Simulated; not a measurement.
# ZrCaSi2Se7, PBE: a self-consistent calculation at fixed positions

Program: an electronic-structure code (development build), plane waves with its own PAW datasets. The cell is a known structure type with other elements put in, at an estimated volume. It was generated, and needn't be a real material.

## Input

Lengths are in Å, energies in eV and positions fractional. Keys for the starting density, mixing and convergence are left out.

```yaml
crystal:
  lattice:
    - [4.304491, 5.439666, 0.0]
    - [4.304491, -5.439666, 0.0]
    - [1.19292, 0.0, -5.765456]
  atoms:
    - { symbol: Zr, position: [0.314, 0.686, 0.5] }
    - { symbol: Ca, position: [0.7063, 0.2937, 0.5] }
    - { symbol: Si, position: [0.2043, 0.2203, 0.0813] }
    - { symbol: Si, position: [0.7797, 0.7957, 0.9187] }
    - { symbol: Se, position: [0.9387, 0.0613, 0.0] }
    - { symbol: Se, position: [0.3734, 0.3734, 0.7804] }
    - { symbol: Se, position: [0.6266, 0.6266, 0.2196] }
    - { symbol: Se, position: [0.3434, 0.0336, 0.2595] }
    - { symbol: Se, position: [0.9664, 0.6566, 0.7405] }
    - { symbol: Se, position: [0.1179, 0.4101, 0.2897] }
    - { symbol: Se, position: [0.5899, 0.8821, 0.7103] }
kpoints:
  mp_grid: { grid: [3, 3, 3], shift: [0.0, 0.0, 0.0] }
magnetization:
  spin_polarized: false
scf:
  occupations: { method: methfessel_paxton, width: 0.0844 }
  lower_state_search: "off"
hamiltonian:
  pseudopotentials: { kind: paw }
  xc: pbe
basis:
  ecutwfc: 420
```

## Result

- Free energy: -45559.9305 eV per cell, -4141.8119 eV per atom (its zero depends on the PAW datasets)
- Energy extrapolated to zero smearing: -45559.9305 eV per cell
- Valence electrons: 142
- k-points at the start of the run: 10
- Spin: not polarised

Electrons near each atom are the smooth valence density's integral over a sphere (radii in Å: Zr 1.40, Ca 1.40, Si 1.40, Se 1.40). The spheres may overlap, only waves up to 11 Å⁻¹ are summed, and the values aren't ionic charges.

| Atom | Electrons |
|---|---|
| Zr 1 | 10.05 |
| Ca 2 | 8.38 |
| Si 3 | 5.04 |
| Si 4 | 5.04 |
| Se 5 | 15.57 |
| Se 6 | 15.41 |
| Se 7 | 15.41 |
| Se 8 | 15.35 |
| Se 9 | 15.35 |
| Se 10 | 15.41 |
| Se 11 | 15.41 |

Long-wave Fourier components of the smooth valence density, as its integral over the cell times exp(-iG·r), in electrons:

| h k l | d, Å | Re | Im |
|---|---|---|---|
| 0 1 0 | 6.664 | -7.09 | 6.68 |
| 1 0 0 | 6.664 | -7.09 | -6.68 |
| 0 0 1 | 5.766 | -1.80 | 0.00 |
| 1 -1 0 | 5.440 | 12.7 | 13.8 |
| 0 1 1 | 4.753 | 2.10 | -6.62 |
| 1 0 1 | 4.753 | 2.10 | 6.62 |
| 1 1 0 | 4.215 | -20.4 | 0.00 |
| 0 1 -1 | 4.051 | 26.1 | -6.41 |
| 1 0 -1 | 4.051 | 26.1 | 6.41 |
| 1 -1 1 | 3.957 | 30.1 | 2.60 |
| 1 -1 -1 | 3.957 | 30.1 | 2.60 |
| 1 1 1 | 3.788 | -35.3 | 0.00 |
| 0 2 0 | 3.332 | 7.98 | -2.77 |
| 2 0 0 | 3.332 | 7.98 | 2.77 |

This state isn't known to be the ground state.
